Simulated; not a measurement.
# ClO6Y2Na2S4, r2SCAN: a self-consistent calculation at fixed positions

Program: an electronic-structure code (development build), plane waves with its own PAW datasets. The cell is a stack of two films. It was generated, and needn't be a real material.

## Input

Lengths are in Å, energies in eV and positions fractional. Keys for the starting density, mixing and convergence are left out.

```yaml
crystal:
  lattice:
    - [4.159527, 0.00971, -0.060523]
    - [-2.089954, -4.372971, 0.045582]
    - [-0.231834, -0.055907, 16.109766]
  atoms:
    - { symbol: Cl, position: [0.83464, 0.187261, 0.217325] }
    - { symbol: O, position: [0.180307, 0.98251, 0.04198] }
    - { symbol: O, position: [0.747652, 0.873682, 0.284213] }
    - { symbol: O, position: [0.001139, 0.479914, 0.150154] }
    - { symbol: O, position: [0.439941, 0.306437, 0.313518] }
    - { symbol: O, position: [0.311074, 0.070263, 0.125969] }
    - { symbol: O, position: [0.82399, 0.948952, 0.049217] }
    - { symbol: "Y", position: [0.778053, 0.568754, 0.554454] }
    - { symbol: "Y", position: [0.147489, 0.232392, 0.887649] }
    - { symbol: Na, position: [0.153943, 0.258669, 0.403544] }
    - { symbol: Na, position: [0.470222, 0.876536, 0.720293] }
    - { symbol: S, position: [0.060019, 0.202834, 0.63454] }
    - { symbol: S, position: [0.477021, 0.929703, 0.950541] }
    - { symbol: S, position: [0.463932, 0.924828, 0.49201] }
    - { symbol: S, position: [0.740975, 0.555387, 0.80545] }
kpoints:
  mp_grid: { grid: [5, 4, 2], shift: [0.5, 0.0, 0.5] }
magnetization:
  spin_polarized: false
scf:
  occupations: { method: fermi_dirac }
  lower_state_search: "off"
hamiltonian:
  pseudopotentials: { kind: paw }
  xc: r2scan
basis:
  ecutwfc: 500
```

## Result

- Free energy: -18801.1411 eV per cell, -1253.4094 eV per atom (its zero depends on the PAW datasets)
- Energy extrapolated to zero smearing: -18800.9885 eV per cell
- Valence electrons: 107
- k-points at the start of the run: 20
- Spin: not polarised

Electrons near each atom are the smooth valence density's integral over a sphere (radii in Å: Cl 1.28, O 0.95, Y 1.40, Na 1.40, S 1.32). The spheres may overlap, only waves up to 11 Å⁻¹ are summed, and the values aren't ionic charges.

| Atom | Electrons |
|---|---|
| Cl 1 | 6.52 |
| O 2 | 5.78 |
| O 3 | 5.39 |
| O 4 | 5.46 |
| O 5 | 5.33 |
| O 6 | 5.48 |
| O 7 | 5.57 |
| Y 8 | 8.65 |
| Y 9 | 8.74 |
| Na 10 | 8.69 |
| Na 11 | 8.29 |
| S 12 | 5.31 |
| S 13 | 5.39 |
| S 14 | 5.34 |
| S 15 | 5.32 |

Long-wave Fourier components of the smooth valence density, as its integral over the cell times exp(-iG·r), in electrons:

| h k l | d, Å | Re | Im |
|---|---|---|---|
| 0 0 1 | 16.104 | 3.83 | -4.98 |
| 0 0 2 | 8.052 | 1.45 | -3.43 |
| 0 0 3 | 5.368 | -1.27 | 0.26 |
| 0 1 0 | 4.368 | 16.9 | -11.5 |
| 0 1 1 | 4.223 | 2.27 | -3.13 |
| 0 1 -1 | 4.208 | 24.3 | 3.78 |
| 0 0 4 | 4.026 | -2.47 | -4.89 |
| 0 1 2 | 3.851 | 15.2 | -2.21 |
| 0 1 -2 | 3.829 | -4.90 | 5.92 |
| 1 -1 0 | 3.761 | 8.28 | 4.76 |
| 1 0 0 | 3.748 | 2.56 | -2.90 |
| 1 -1 -1 | 3.687 | -1.46 | 2.80 |
| 1 0 -1 | 3.669 | 5.10 | 1.73 |
| 1 -1 1 | 3.639 | -2.68 | -6.44 |

This state isn't known to be the ground state.
